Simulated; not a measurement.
# Rb2KF6V, LDA +U: a self-consistent calculation at fixed positions

Program: an electronic-structure code (development build), plane waves with its own PAW datasets. The cell is a slab in vacuum. It was generated, and needn't be a real material.

## Input

Lengths are in Å, energies in eV and positions fractional. Keys for the starting density, mixing and convergence are left out.

```yaml
crystal:
  lattice:
    - [6.219255, 0.0, 0.0]
    - [-0.070602, -6.414215, 0.0]
    - [0.0, 0.0, 19.55370383]
  atoms:
    - { symbol: Rb, position: [0.112037, 0.392646, 0.44841613] }
    - { symbol: Rb, position: [0.608748, 0.88646, 0.44619598] }
    - { symbol: K, position: [0.116379, 0.880776, 0.56136272] }
    - { symbol: F, position: [0.384884, 0.606341, 0.56172505] }
    - { symbol: F, position: [0.835062, 0.605783, 0.55882564] }
    - { symbol: F, position: [0.829869, 0.165831, 0.56146147] }
    - { symbol: F, position: [0.394444, 0.171329, 0.56529975] }
    - { symbol: F, position: [0.110295, 0.893605, 0.43470025] }
    - { symbol: F, position: [0.617636, 0.387278, 0.46266715] }
    - { symbol: V, position: [0.612481, 0.392847, 0.56106092] }
kpoints:
  mp_grid: { grid: [3, 3, 1], shift: [0.0, 0.0, 0.0] }
magnetization:
  spin_polarized: true
scf:
  occupations: { method: methfessel_paxton, width: 0.0206 }
hamiltonian:
  pseudopotentials: { kind: paw }
  xc: lda
  hubbard: { projectors: atomic, sites: [{ species: V, l: d, u_eff: 2.49 }] }
efield:
  axis: 3
  dipole_correction: true
basis:
  ecutwfc: 420
```

## Result

- Free energy: -15467.8567 eV per cell, -1546.7857 eV per atom (its zero depends on the PAW datasets)
- Energy extrapolated to zero smearing: -15467.8567 eV per cell
- Valence electrons: 82
- k-points at the start of the run: 5
- Spin: collinear
- Total spin moment of the cell: about 2.0 μB

Electrons near each atom are the smooth valence density's integral over a sphere (radii in Å: Rb 1.40, K 1.40, F 0.96, V 1.40). The spheres may overlap, only waves up to 11 Å⁻¹ are summed, and the values aren't ionic charges. The spin moments are the program's own, from other spheres that don't overlap.

| Atom | Electrons | Spin moment, μB |
|---|---|---|
| Rb 1 | 7.41 | 0.00 |
| Rb 2 | 7.41 | 0.00 |
| K 3 | 7.91 | 0.00 |
| F 4 | 6.67 | -0.01 |
| F 5 | 6.68 | 0.00 |
| F 6 | 6.66 | -0.01 |
| F 7 | 6.67 | 0.00 |
| F 8 | 6.62 | 0.00 |
| F 9 | 6.67 | 0.01 |
| V 10 | 12.55 | 1.52 |

Eigenvalues of the Hubbard occupation matrices (spin up; spin down):

- V 10 3d: 0.22 0.27 0.39 0.99 0.99; 0.12 0.13 0.17 0.23 0.34

Long-wave Fourier components of the smooth valence density, as its integral over the cell times exp(-iG·r), in electrons:

| h k l | d, Å | Re | Im |
|---|---|---|---|
| 0 0 1 | 19.554 | -75.7 | 8.64 |
| 0 0 2 | 9.777 | 58.4 | -15.5 |
| 0 0 3 | 6.518 | -34.0 | 19.2 |
| 0 1 0 | 6.414 | -7.06 | -5.17 |
| 1 0 0 | 6.219 | -6.29 | 5.30 |
| 0 1 1 | 6.095 | 9.89 | 1.45 |
| 0 1 -1 | 6.095 | 3.92 | 8.48 |
| 1 0 1 | 5.926 | 3.54 | -8.70 |
| 1 0 -1 | 5.926 | 8.46 | -1.74 |
| 0 1 2 | 5.363 | -11.6 | 1.90 |
| 0 1 -2 | 5.363 | -1.20 | -10.6 |
| 1 0 2 | 5.247 | -0.76 | 11.1 |
| 1 0 -2 | 5.247 | -9.60 | -1.20 |
| 0 0 4 | 4.888 | 7.58 | -19.1 |

This state isn't known to be the ground state.
